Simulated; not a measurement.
# Li8Sn8, PBE: a self-consistent calculation at fixed positions

Program: an electronic-structure code (development build), plane waves with its own PAW datasets. The cell is a known structure type with other elements put in, then strained and with its atoms displaced. It was generated, and needn't be a real material.

## Input

Lengths are in Å, energies in eV and positions fractional. Keys for the starting density, mixing and convergence are left out.

```yaml
crystal:
  lattice:
    - [6.058719, -0.004152, -0.009807]
    - [-0.003758, 5.455431, 0.018641]
    - [0.889955, 0.033173, 9.924744]
  atoms:
    - { symbol: Li, position: [0.89575, 0.391533, 0.333708] }
    - { symbol: Li, position: [0.578403, 0.95021, 0.165864] }
    - { symbol: Li, position: [0.104666, 0.54823, 0.689356] }
    - { symbol: Li, position: [0.407643, 0.123611, 0.825828] }
    - { symbol: Li, position: [0.174814, 0.700547, 0.044836] }
    - { symbol: Li, position: [0.290887, 0.166032, 0.467178] }
    - { symbol: Li, position: [0.815635, 0.336385, 0.919268] }
    - { symbol: Li, position: [0.661744, 0.83906, 0.542657] }
    - { symbol: Sn, position: [0.045341, 0.887616, 0.308546] }
    - { symbol: Sn, position: [0.516318, 0.420536, 0.198348] }
    - { symbol: Sn, position: [0.981156, 0.108262, 0.694814] }
    - { symbol: Sn, position: [0.535662, 0.586129, 0.808983] }
    - { symbol: Sn, position: [0.183579, 0.136252, 0.104569] }
    - { symbol: Sn, position: [0.332016, 0.652501, 0.421622] }
    - { symbol: Sn, position: [0.80623, 0.802149, 0.905622] }
    - { symbol: Sn, position: [0.670637, 0.337448, 0.593263] }
kpoints:
  mp_grid: { grid: [3, 4, 2], shift: [0.5, 0.5, 0.0] }
magnetization:
  spin_polarized: false
scf:
  occupations: { method: fermi_dirac }
  lower_state_search: "off"
hamiltonian:
  pseudopotentials: { kind: paw }
  xc: pbe
basis:
  ecutwfc: 420
```

## Result

- Free energy: -49828.9669 eV per cell, -3114.3104 eV per atom (its zero depends on the PAW datasets)
- Energy extrapolated to zero smearing: -49828.8682 eV per cell
- Valence electrons: 136
- k-points at the start of the run: 12
- Spin: not polarised

Electrons near each atom are the smooth valence density's integral over a sphere (radii in Å: Li 1.40, Sn 1.40). The spheres may overlap, only waves up to 11 Å⁻¹ are summed, and the values aren't ionic charges.

| Atom | Electrons |
|---|---|
| Li 1 | 2.66 |
| Li 2 | 2.71 |
| Li 3 | 2.72 |
| Li 4 | 2.66 |
| Li 5 | 2.79 |
| Li 6 | 2.80 |
| Li 7 | 2.93 |
| Li 8 | 2.76 |
| Sn 9 | 12.52 |
| Sn 10 | 12.34 |
| Sn 11 | 12.45 |
| Sn 12 | 12.67 |
| Sn 13 | 12.44 |
| Sn 14 | 12.47 |
| Sn 15 | 12.59 |
| Sn 16 | 12.49 |

Long-wave Fourier components of the smooth valence density, as its integral over the cell times exp(-iG·r), in electrons:

| h k l | d, Å | Re | Im |
|---|---|---|---|
| 0 0 1 | 9.926 | -1.52 | 1.28 |
| 1 0 0 | 6.035 | -2.96 | 1.88 |
| 0 1 0 | 5.455 | -3.31 | 0.87 |
| 1 0 1 | 5.370 | -25.1 | 2.97 |
| 1 0 -1 | 4.967 | 26.5 | 2.95 |
| 0 0 2 | 4.963 | -14.4 | 0.49 |
| 0 1 1 | 4.795 | 8.39 | -0.61 |
| 0 1 -1 | 4.767 | 3.84 | 5.92 |
| 1 -1 0 | 4.051 | 33.0 | -6.65 |
| 1 1 0 | 4.043 | 34.9 | -7.03 |
| 1 0 2 | 4.010 | -3.81 | -1.76 |
| 1 1 1 | 3.831 | -13.5 | -6.12 |
| 1 -1 1 | 3.823 | 6.26 | -2.88 |
| 0 1 2 | 3.684 | -35.3 | -0.71 |

This state isn't known to be the ground state.
